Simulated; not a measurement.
# SnC4H5F, r2SCAN: a self-consistent calculation at fixed positions

Program: an electronic-structure code (development build), plane waves with its own PAW datasets. The system is an isolated atom, molecule or cluster in a periodic box.

## Input

Lengths are in Å, energies in eV and positions fractional. Keys for the starting density, mixing and convergence are left out.

```yaml
crystal:
  lattice:
    - [12.458598, 0.0, 0.0]
    - [0.0, 14.947102, 0.0]
    - [0.0, 0.0, 13.166968]
  atoms:
    - { symbol: Sn, position: [0.459042468, 0.459323802, 0.493063914] }
    - { symbol: C, position: [0.537424017, 0.583944936, 0.504726697] }
    - { symbol: C, position: [0.535668311, 0.62426951, 0.613511798] }
    - { symbol: C, position: [0.382297301, 0.35462018, 0.463725095] }
    - { symbol: C, position: [0.59765643, 0.614936301, 0.434430004] }
    - { symbol: H, position: [0.552761492, 0.702173501, 0.596466487] }
    - { symbol: H, position: [0.598030856, 0.590700412, 0.661908279] }
    - { symbol: H, position: [0.451266732, 0.620171232, 0.647877431] }
    - { symbol: H, position: [0.357314929, 0.297826499, 0.450882276] }
    - { symbol: H, position: [0.642685071, 0.68583599, 0.443305625] }
    - { symbol: F, position: [0.600707108, 0.591314792, 0.338091721] }
kpoints:
  mp_grid: { grid: [1, 1, 1], shift: [0.0, 0.0, 0.0] }
magnetization:
  spin_polarized: true
scf:
  occupations: { method: gaussian, width: 0.0443 }
hamiltonian:
  pseudopotentials: { kind: paw }
  xc: r2scan
total_charge: 1
basis:
  ecutwfc: 500
```

## Result

- Free energy: -7920.6724 eV per cell, -720.0611 eV per atom (its zero depends on the PAW datasets)
- Energy extrapolated to zero smearing: -7920.6724 eV per cell
- Valence electrons: 41
- k-points at the start of the run: 1
- Spin: collinear
- Total spin moment of the cell: about 1.0 μB

Electrons near each atom are the smooth valence density's integral over a sphere (radii in Å: Sn 1.40, C 1.06, H 0.66, F 0.96). The spheres may overlap, only waves up to 11 Å⁻¹ are summed, and the values aren't ionic charges. The spin moments are the program's own, from other spheres that don't overlap.

| Atom | Electrons | Spin moment, μB |
|---|---|---|
| Sn 1 | 12.45 | 0.01 |
| C 2 | 4.49 | -0.01 |
| C 3 | 4.38 | 0.00 |
| C 4 | 3.95 | 0.13 |
| C 5 | 5.02 | 0.01 |
| H 6 | 0.74 | 0.00 |
| H 7 | 0.83 | 0.00 |
| H 8 | 0.81 | 0.00 |
| H 9 | 1.08 | -0.01 |
| H 10 | 0.73 | 0.00 |
| F 11 | 6.87 | 0.00 |

Long-wave Fourier components of the smooth valence density, as its integral over the cell times exp(-iG·r), in electrons:

| h k l | d, Å | Re | Im |
|---|---|---|---|
| 0 1 0 | 14.947 | -32.3 | 6.53 |
| 0 0 1 | 13.167 | -34.2 | -4.74 |
| 1 0 0 | 12.459 | -35.2 | 2.62 |
| 0 1 1 | 9.880 | 27.2 | 0.85 |
| 0 1 -1 | 9.880 | 26.9 | -7.36 |
| 1 1 0 | 9.570 | 19.0 | -7.92 |
| 1 -1 0 | 9.570 | 37.3 | 3.84 |
| 1 0 1 | 9.050 | 32.1 | 2.87 |
| 1 0 -1 | 9.050 | 27.0 | -3.28 |
| 1 1 1 | 7.741 | -18.4 | 2.94 |
| 1 1 -1 | 7.741 | -14.3 | 3.43 |
| 1 -1 1 | 7.741 | -33.8 | -8.48 |
| 1 -1 -1 | 7.741 | -28.6 | 2.46 |
| 0 2 0 | 7.474 | 13.2 | -9.24 |

This state isn't known to be the ground state.
